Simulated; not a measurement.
# Cu2O2, PBEsol +U: a self-consistent calculation at fixed positions

Program: an electronic-structure code (development build), plane waves with its own PAW datasets. The cell is a known structure type with other elements put in, at an estimated volume. It was generated, and needn't be a real material.

## Input

Lengths are in Å, energies in eV and positions fractional. Keys for the starting density, mixing and convergence are left out.

```yaml
crystal:
  lattice:
    - [4.26100544, 2.13050272, 2.13050272]
    - [2.13050272, 4.26100544, 2.13050272]
    - [2.13050272, 2.13050272, 4.26100544]
  symmetry: { detect: false, time_reversal: true }
  atoms:
    - { symbol: Cu, position: [0.0, 0.0, 0.0], spin: 1.0 }
    - { symbol: Cu, position: [0.5, 0.5, 0.5], spin: -1.0 }
    - { symbol: O, position: [0.25, 0.25, 0.25] }
    - { symbol: O, position: [0.75, 0.75, 0.75] }
kpoints:
  mp_grid: { grid: [7, 7, 7], shift: [0.0, 0.0, 0.0] }
magnetization:
  spin_polarized: true
scf:
  occupations: { method: gaussian, width: 0.0268 }
hamiltonian:
  pseudopotentials: { kind: paw }
  xc: pbesol
  hubbard:
    projectors: all-electron-ortho-atomic
    sites: [{ species: Cu, l: d, u_eff: 3.6 }]
basis:
  ecutwfc: 420
```

## Result

- Free energy: -14294.2532 eV per cell, -3573.5633 eV per atom (its zero depends on the PAW datasets)
- Energy extrapolated to zero smearing: -14294.2529 eV per cell
- Valence electrons: 50
- k-points at the start of the run: 172
- Spin: collinear
- Total spin moment of the cell: about -0.9 μB

Electrons near each atom are the smooth valence density's integral over a sphere (radii in Å: Cu 1.40, O 0.95). The spheres may overlap, only waves up to 11 Å⁻¹ are summed, and the values aren't ionic charges. The spin moments are the program's own, from other spheres that don't overlap.

| Atom | Electrons | Spin moment, μB |
|---|---|---|
| Cu 1 | 18.58 | -0.26 |
| Cu 2 | 18.58 | -0.26 |
| O 3 | 5.54 | -0.19 |
| O 4 | 5.54 | -0.19 |

Long-wave Fourier components of the smooth valence density, as its integral over the cell times exp(-iG·r), in electrons:

| h k l | d, Å | Re | Im |
|---|---|---|---|
| 0 1 1 | 2.460 | 18.7 | 0.00 |
| 1 0 1 | 2.460 | 18.7 | 0.00 |
| 1 1 0 | 2.460 | 18.7 | 0.00 |
| 2 2 2 | 2.460 | 18.7 | 0.00 |
| 1 1 2 | 2.131 | 30.3 | 0.00 |
| 1 2 1 | 2.131 | 30.3 | 0.00 |
| 2 1 1 | 2.131 | 30.3 | 0.00 |
| 3 2 3 | 1.506 | 20.9 | 0.00 |
| 0 1 -1 | 1.506 | 20.9 | 0.00 |
| 1 0 -1 | 1.506 | 20.9 | 0.00 |
| 1 -1 0 | 1.506 | 20.9 | 0.00 |
| 2 3 3 | 1.506 | 20.9 | 0.00 |
| 3 3 2 | 1.506 | 20.9 | 0.00 |
| 0 2 0 | 1.285 | 11.7 | 0.00 |

This state isn't known to be the ground state.
